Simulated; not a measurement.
# Ni4La2, PBE: a self-consistent calculation at fixed positions

Program: an electronic-structure code (development build), plane waves with its own PAW datasets. The cell is a known structure type with other elements put in, at an estimated volume. It was generated, and needn't be a real material.

## Input

Lengths are in Å, energies in eV and positions fractional. Keys for the starting density, mixing and convergence are left out.

```yaml
crystal:
  lattice:
    - [0.0, 3.709805, 3.709805]
    - [3.709805, 0.0, 3.709805]
    - [3.709805, 3.709805, 0.0]
  atoms:
    - { symbol: Ni, position: [0.625, 0.625, 0.625] }
    - { symbol: Ni, position: [0.125, 0.625, 0.625] }
    - { symbol: Ni, position: [0.625, 0.625, 0.125] }
    - { symbol: Ni, position: [0.625, 0.125, 0.625] }
    - { symbol: La, position: [0.0, 0.0, 0.0] }
    - { symbol: La, position: [0.25, 0.25, 0.25] }
kpoints:
  mp_grid: { grid: [4, 4, 4], shift: [0.0, 0.0, 0.0] }
magnetization:
  spin_polarized: false
scf:
  occupations: { method: fermi_dirac, width: 0.0297 }
  lower_state_search: "off"
hamiltonian:
  pseudopotentials: { kind: paw }
  xc: pbe
basis:
  ecutwfc: 420
```

## Result

- Free energy: -35860.9646 eV per cell, -5976.8274 eV per atom (its zero depends on the PAW datasets)
- Energy extrapolated to zero smearing: -35860.9605 eV per cell
- Valence electrons: 94
- k-points at the start of the run: 8
- Spin: not polarised

Electrons near each atom are the smooth valence density's integral over a sphere (radii in Å: Ni 1.38, La 1.40). The spheres may overlap, only waves up to 11 Å⁻¹ are summed, and the values aren't ionic charges.

| Atom | Electrons |
|---|---|
| Ni 1 | 17.58 |
| Ni 2 | 17.58 |
| Ni 3 | 17.58 |
| Ni 4 | 17.58 |
| La 5 | 8.45 |
| La 6 | 8.45 |

Long-wave Fourier components of the smooth valence density, as its integral over the cell times exp(-iG·r), in electrons:

| h k l | d, Å | Re | Im |
|---|---|---|---|
| 0 0 1 | 4.284 | -15.6 | 15.6 |
| 0 1 0 | 4.284 | -15.6 | 15.6 |
| 1 0 0 | 4.284 | -15.6 | 15.6 |
| 1 1 1 | 4.284 | -15.6 | -15.6 |
| 0 1 -1 | 2.623 | 6.10 | 0.00 |
| 1 0 -1 | 2.623 | 6.10 | 0.00 |
| 1 1 2 | 2.623 | 6.10 | 0.00 |
| 1 2 1 | 2.623 | 6.10 | 0.00 |
| 1 -1 0 | 2.623 | 6.10 | 0.00 |
| 2 1 1 | 2.623 | 6.10 | 0.00 |
| 1 1 -1 | 2.237 | 18.2 | -18.2 |
| 1 2 0 | 2.237 | 18.2 | 18.2 |
| 1 2 2 | 2.237 | 18.2 | -18.2 |
| 2 1 0 | 2.237 | 18.2 | 18.2 |

This state isn't known to be the ground state.
